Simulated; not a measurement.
# S8Pt4Rb8, PBE: a self-consistent calculation at fixed positions

Program: an electronic-structure code (development build), plane waves with its own PAW datasets. The cell is disordered. It was generated, and needn't be a real material.

## Input

Lengths are in Å, energies in eV and positions fractional. Keys for the starting density, mixing and convergence are left out.

```yaml
crystal:
  lattice:
    - [8.056036, 0.149038, -1.240748]
    - [-0.01432, 8.384381, 0.345186]
    - [-0.197547, 0.223116, 8.598208]
  atoms:
    - { symbol: S, position: [0.165759, 0.943711, 0.868361] }
    - { symbol: S, position: [0.896214, 0.802, 0.116377] }
    - { symbol: S, position: [0.130521, 0.941727, 0.584708] }
    - { symbol: S, position: [0.468234, 0.966789, 0.55936] }
    - { symbol: S, position: [0.979993, 0.695112, 0.386488] }
    - { symbol: S, position: [0.522505, 0.843376, 0.118231] }
    - { symbol: S, position: [0.111955, 0.183884, 0.697175] }
    - { symbol: S, position: [0.549789, 0.606498, 0.69954] }
    - { symbol: Pt, position: [0.623548, 0.721157, 0.392579] }
    - { symbol: Pt, position: [0.444068, 0.838089, 0.825586] }
    - { symbol: Pt, position: [0.156061, 0.660817, 0.708763] }
    - { symbol: Pt, position: [0.992579, 0.366815, 0.299916] }
    - { symbol: Rb, position: [0.815675, 0.860078, 0.714888] }
    - { symbol: Rb, position: [0.932127, 0.189784, 0.977158] }
    - { symbol: Rb, position: [0.69116, 0.096539, 0.322921] }
    - { symbol: Rb, position: [0.216506, 0.546564, 0.077732] }
    - { symbol: Rb, position: [0.480191, 0.254384, 0.754117] }
    - { symbol: Rb, position: [0.841218, 0.439672, 0.602744] }
    - { symbol: Rb, position: [0.66798, 0.522301, 0.063419] }
    - { symbol: Rb, position: [0.226394, 0.935782, 0.261616] }
kpoints:
  mp_grid: { grid: [3, 2, 2], shift: [0.0, 0.5, 0.5] }
magnetization:
  spin_polarized: false
scf:
  occupations: { method: methfessel_paxton, width: 0.1647 }
  lower_state_search: "off"
hamiltonian:
  pseudopotentials: { kind: paw }
  xc: pbe
basis:
  ecutwfc: 420
```

## Result

- Free energy: -83446.0751 eV per cell, -4172.3038 eV per atom (its zero depends on the PAW datasets)
- Energy extrapolated to zero smearing: -83446.0666 eV per cell
- Valence electrons: 192
- k-points at the start of the run: 6
- Spin: not polarised

Electrons near each atom are the smooth valence density's integral over a sphere (radii in Å: S 1.32, Pt 1.40, Rb 1.40). The spheres may overlap, only waves up to 11 Å⁻¹ are summed, and the values aren't ionic charges.

| Atom | Electrons |
|---|---|
| S 1 | 5.24 |
| S 2 | 5.19 |
| S 3 | 5.22 |
| S 4 | 5.25 |
| S 5 | 5.04 |
| S 6 | 5.28 |
| S 7 | 5.24 |
| S 8 | 5.23 |
| Pt 9 | 16.72 |
| Pt 10 | 16.86 |
| Pt 11 | 16.79 |
| Pt 12 | 16.80 |
| Rb 13 | 7.57 |
| Rb 14 | 7.51 |
| Rb 15 | 7.50 |
| Rb 16 | 7.48 |
| Rb 17 | 7.51 |
| Rb 18 | 7.55 |
| Rb 19 | 7.53 |
| Rb 20 | 7.55 |

Long-wave Fourier components of the smooth valence density, as the integral over the cell of the density times exp(-iG·r), in electrons:

| h k l | d, Å | Re | Im |
|---|---|---|---|
| 0 0 1 | 8.451 | -10.6 | 12.5 |
| 0 1 0 | 8.370 | 0.59 | 41.0 |
| 1 0 0 | 8.026 | 5.79 | 0.89 |
| 1 0 -1 | 6.408 | -28.0 | 3.59 |
| 0 1 1 | 6.167 | -11.3 | 4.82 |
| 1 1 0 | 5.859 | -9.64 | -34.2 |
| 0 1 -1 | 5.749 | 16.3 | -14.2 |
| 1 -1 0 | 5.729 | -23.3 | 16.8 |
| 1 0 1 | 5.368 | 18.7 | -22.9 |
| 1 -1 -1 | 5.177 | -10.8 | 10.9 |
| 1 1 -1 | 5.004 | 26.8 | -14.4 |
| 1 1 1 | 4.646 | 3.20 | 17.8 |
| 1 -1 1 | 4.402 | 11.7 | 0.39 |
| 0 0 2 | 4.226 | -34.9 | 5.04 |

This state isn't known to be the ground state.
